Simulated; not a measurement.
# Mn2F2, r2SCAN: a self-consistent calculation at fixed positions

Program: an electronic-structure code (development build), plane waves with its own PAW datasets. The cell is a known structure type with other elements put in, at an estimated volume. It was generated, and needn't be a real material.

## Input

Lengths are in Å, energies in eV and positions fractional. Keys for the starting density, mixing and convergence are left out.

```yaml
crystal:
  lattice:
    - [2.291427, 2.291427, 4.582854]
    - [4.582854, 2.291427, 2.291427]
    - [2.291427, 4.582854, 2.291427]
  atoms:
    - { symbol: Mn, position: [0.0, 0.0, 0.0], spin: 4.5 }
    - { symbol: Mn, position: [0.5, 0.5, 0.5], spin: 4.5 }
    - { symbol: F, position: [0.25, 0.25, 0.25] }
    - { symbol: F, position: [0.75, 0.75, 0.75] }
kpoints:
  mp_grid: { grid: [6, 6, 6], shift: [0.0, 0.0, 0.0] }
magnetization:
  spin_polarized: true
scf:
  occupations: { method: fermi_dirac, width: 0.1416 }
hamiltonian:
  pseudopotentials: { kind: paw }
  xc: r2scan
basis:
  ecutwfc: 500
```

## Result

- Free energy: -9426.5993 eV per cell, -2356.6498 eV per atom (its zero depends on the PAW datasets)
- Energy extrapolated to zero smearing: -9426.5238 eV per cell
- Valence electrons: 44
- k-points at the start of the run: 32
- Spin: collinear
- Total spin moment of the cell: about 9.1 μB

Electrons near each atom are the smooth valence density's integral over a sphere (radii in Å: Mn 1.40, F 0.96). The spheres may overlap, only waves up to 11 Å⁻¹ are summed, and the values aren't ionic charges. The spin moments are the program's own, from other spheres that don't overlap.

| Atom | Electrons | Spin moment, μB |
|---|---|---|
| Mn 1 | 14.01 | 3.99 |
| Mn 2 | 14.01 | 3.99 |
| F 3 | 6.75 | 0.14 |
| F 4 | 6.75 | 0.14 |

Long-wave Fourier components of the smooth valence density, as its integral over the cell times exp(-iG·r), in electrons:

| h k l | d, Å | Re | Im |
|---|---|---|---|
| 1 0 1 | 2.646 | 9.14 | 0.00 |
| 0 1 1 | 2.646 | 9.14 | 0.00 |
| 1 1 0 | 2.646 | 9.14 | 0.00 |
| 2 2 2 | 2.646 | 9.14 | 0.00 |
| 1 1 2 | 2.291 | 26.4 | 0.00 |
| 1 2 1 | 2.291 | 26.4 | 0.00 |
| 2 1 1 | 2.291 | 26.4 | 0.00 |
| 0 1 -1 | 1.620 | 18.1 | 0.00 |
| 1 -1 0 | 1.620 | 18.1 | 0.00 |
| 2 3 3 | 1.620 | 18.1 | 0.00 |
| 3 2 3 | 1.620 | 18.1 | 0.00 |
| 3 3 2 | 1.620 | 18.1 | 0.00 |
| 1 0 -1 | 1.620 | 18.1 | 0.00 |
| 0 0 2 | 1.382 | 4.76 | 0.00 |

This state isn't known to be the ground state.
